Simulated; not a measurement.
# CrF6Mg, r2SCAN +U: a self-consistent calculation at fixed positions

Program: an electronic-structure code (development build), plane waves with its own PAW datasets. The cell matches entry 1525281 of the Crystallography Open Database, at 0.996 times its volume per atom.

## Input

Lengths are in Å, energies in eV and positions fractional. Keys for the starting density, mixing and convergence are left out.

```yaml
crystal:
  lattice:
    - [2.54236082, 1.46783759, 4.37559724]
    - [-2.54236082, 1.46783759, 4.37559724]
    - [0.0, -2.93566519, 4.37559724]
  atoms:
    - { symbol: Cr, position: [0.0, 0.0, 0.0] }
    - { symbol: F, position: [0.245, 0.655, 0.86] }
    - { symbol: F, position: [0.86, 0.245, 0.655] }
    - { symbol: F, position: [0.655, 0.86, 0.245] }
    - { symbol: F, position: [0.755, 0.345, 0.14] }
    - { symbol: F, position: [0.14, 0.755, 0.345] }
    - { symbol: F, position: [0.345, 0.14, 0.755] }
    - { symbol: Mg, position: [0.5, 0.5, 0.5] }
kpoints:
  mp_grid: { grid: [4, 4, 4], shift: [0.5, 0.5, 0.5] }
magnetization:
  spin_polarized: true
scf:
  occupations: { method: fermi_dirac, width: 0.0283 }
hamiltonian:
  pseudopotentials: { kind: paw }
  xc: r2scan
  hubbard:
    projectors: all-electron-ortho-atomic
    sites: [{ species: Cr, l: d, u_eff: 5.61 }]
total_charge: -2
basis:
  ecutwfc: 500
```

## Result

- Free energy: -10162.0970 eV per cell, -1270.2621 eV per atom (its zero depends on the PAW datasets)
- Energy extrapolated to zero smearing: -10162.0970 eV per cell
- Valence electrons: 68
- k-points at the start of the run: 32 (the crystal's symmetry wasn't imposed)
- Spin: collinear
- Total spin moment of the cell: about 4.0 μB

Electrons near each atom are the smooth valence density's integral over a sphere (radii in Å: Cr 1.40, F 0.96, Mg 1.40). The spheres may overlap, only waves up to 11 Å⁻¹ are summed, and the values aren't ionic charges. The spin moments are the program's own, from other spheres that don't overlap.

| Atom | Electrons | Spin moment, μB |
|---|---|---|
| Cr 1 | 15.34 | 3.00 |
| F 2 | 6.88 | 0.01 |
| F 3 | 6.89 | 0.04 |
| F 4 | 6.89 | 0.04 |
| F 5 | 6.88 | 0.01 |
| F 6 | 6.89 | 0.04 |
| F 7 | 6.89 | 0.04 |
| Mg 8 | 10.26 | 0.01 |

Eigenvalues of the Hubbard occupation matrices (spin up; spin down):

- Cr 1 3d: 0.16 0.98 0.98 0.98 0.99; 0.05 0.06 0.06 0.12 0.14

Long-wave Fourier components of the smooth valence density, as its integral over the cell times exp(-iG·r), in electrons:

| h k l | d, Å | Re | Im |
|---|---|---|---|
| 1 1 1 | 4.376 | 5.54 | 0.00 |
| 0 0 1 | 4.175 | 4.37 | 0.00 |
| 0 1 0 | 4.175 | 4.45 | 0.00 |
| 1 0 0 | 4.175 | 4.42 | 0.00 |
| 1 1 0 | 3.657 | 25.3 | 0.00 |
| 0 1 1 | 3.657 | 25.5 | 0.00 |
| 1 0 1 | 3.657 | 25.3 | 0.00 |
| 1 2 1 | 2.631 | 9.30 | 0.00 |
| 2 1 1 | 2.631 | 9.18 | 0.00 |
| 1 1 2 | 2.631 | 9.27 | 0.00 |
| 0 1 -1 | 2.542 | 1.76 | 0.00 |
| 1 0 -1 | 2.542 | 1.82 | 0.00 |
| 1 -1 0 | 2.542 | 1.84 | 0.00 |
| 2 2 1 | 2.255 | 1.19 | 0.00 |

This state isn't known to be the ground state.
